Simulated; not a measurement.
# O6Ag4, PBE: a self-consistent calculation at fixed positions

Program: an electronic-structure code (development build), plane waves with its own PAW datasets. The cell is disordered. It was generated, and needn't be a real material.

## Input

Lengths are in Å, energies in eV and positions fractional. Keys for the starting density, mixing and convergence are left out.

```yaml
crystal:
  lattice:
    - [4.928307, 0.818086, 0.199616]
    - [0.659553, 5.258471, -0.26076]
    - [-0.161875, -0.451046, 5.031372]
  atoms:
    - { symbol: O, position: [0.196416, 0.680149, 0.499494] }
    - { symbol: O, position: [0.053686, 0.417451, 0.162926] }
    - { symbol: Ag, position: [0.979293, 0.871935, 0.132569] }
    - { symbol: Ag, position: [0.795506, 0.595517, 0.664933] }
    - { symbol: Ag, position: [0.54645, 0.390454, 0.19595] }
    - { symbol: Ag, position: [0.300724, 0.043739, 0.758919] }
    - { symbol: O, position: [0.402578, 0.438844, 0.698318] }
    - { symbol: O, position: [0.261323, 0.136307, 0.315346] }
    - { symbol: O, position: [0.73035, 0.17517, 0.768066] }
    - { symbol: O, position: [0.522607, 0.83512, 0.164591] }
kpoints:
  mp_grid: { grid: [4, 4, 4], shift: [0.5, 0.0, 0.0] }
magnetization:
  spin_polarized: false
scf:
  occupations: { method: fermi_dirac }
  lower_state_search: "off"
hamiltonian:
  pseudopotentials: { kind: paw }
  xc: pbe
basis:
  ecutwfc: 420
```

## Result

- Free energy: -33745.5429 eV per cell, -3374.5543 eV per atom (its zero depends on the PAW datasets)
- Energy extrapolated to zero smearing: -33745.3876 eV per cell
- Valence electrons: 112
- k-points at the start of the run: 32
- Spin: not polarised

Electrons near each atom are the smooth valence density's integral over a sphere (radii in Å: O 0.95, Ag 1.40). The spheres may overlap, only waves up to 11 Å⁻¹ are summed, and the values aren't ionic charges.

| Atom | Electrons |
|---|---|
| O 1 | 5.38 |
| O 2 | 5.34 |
| Ag 3 | 17.88 |
| Ag 4 | 17.83 |
| Ag 5 | 17.88 |
| Ag 6 | 17.86 |
| O 7 | 5.33 |
| O 8 | 5.33 |
| O 9 | 5.35 |
| O 10 | 5.36 |

Long-wave Fourier components of the smooth valence density, as its integral over the cell times exp(-iG·r), in electrons:

| h k l | d, Å | Re | Im |
|---|---|---|---|
| 0 1 0 | 5.035 | -2.27 | 2.14 |
| 0 0 1 | 5.000 | 5.86 | -0.80 |
| 1 0 0 | 4.793 | -3.79 | -2.14 |
| 1 1 0 | 4.104 | 1.15 | -1.33 |
| 0 1 -1 | 3.838 | 11.2 | -5.76 |
| 1 0 1 | 3.523 | 1.92 | -0.05 |
| 1 0 -1 | 3.401 | 2.58 | 4.51 |
| 1 1 -1 | 3.319 | -10.5 | 25.7 |
| 0 1 1 | 3.315 | 10.9 | 0.82 |
| 1 -1 0 | 3.063 | 14.7 | -36.1 |
| 1 1 1 | 3.043 | 25.7 | -10.3 |
| 1 -1 1 | 2.752 | 13.2 | -8.34 |
| 1 2 0 | 2.547 | -4.72 | -9.63 |
| 0 2 0 | 2.518 | 12.6 | 5.28 |

This state isn't known to be the ground state.
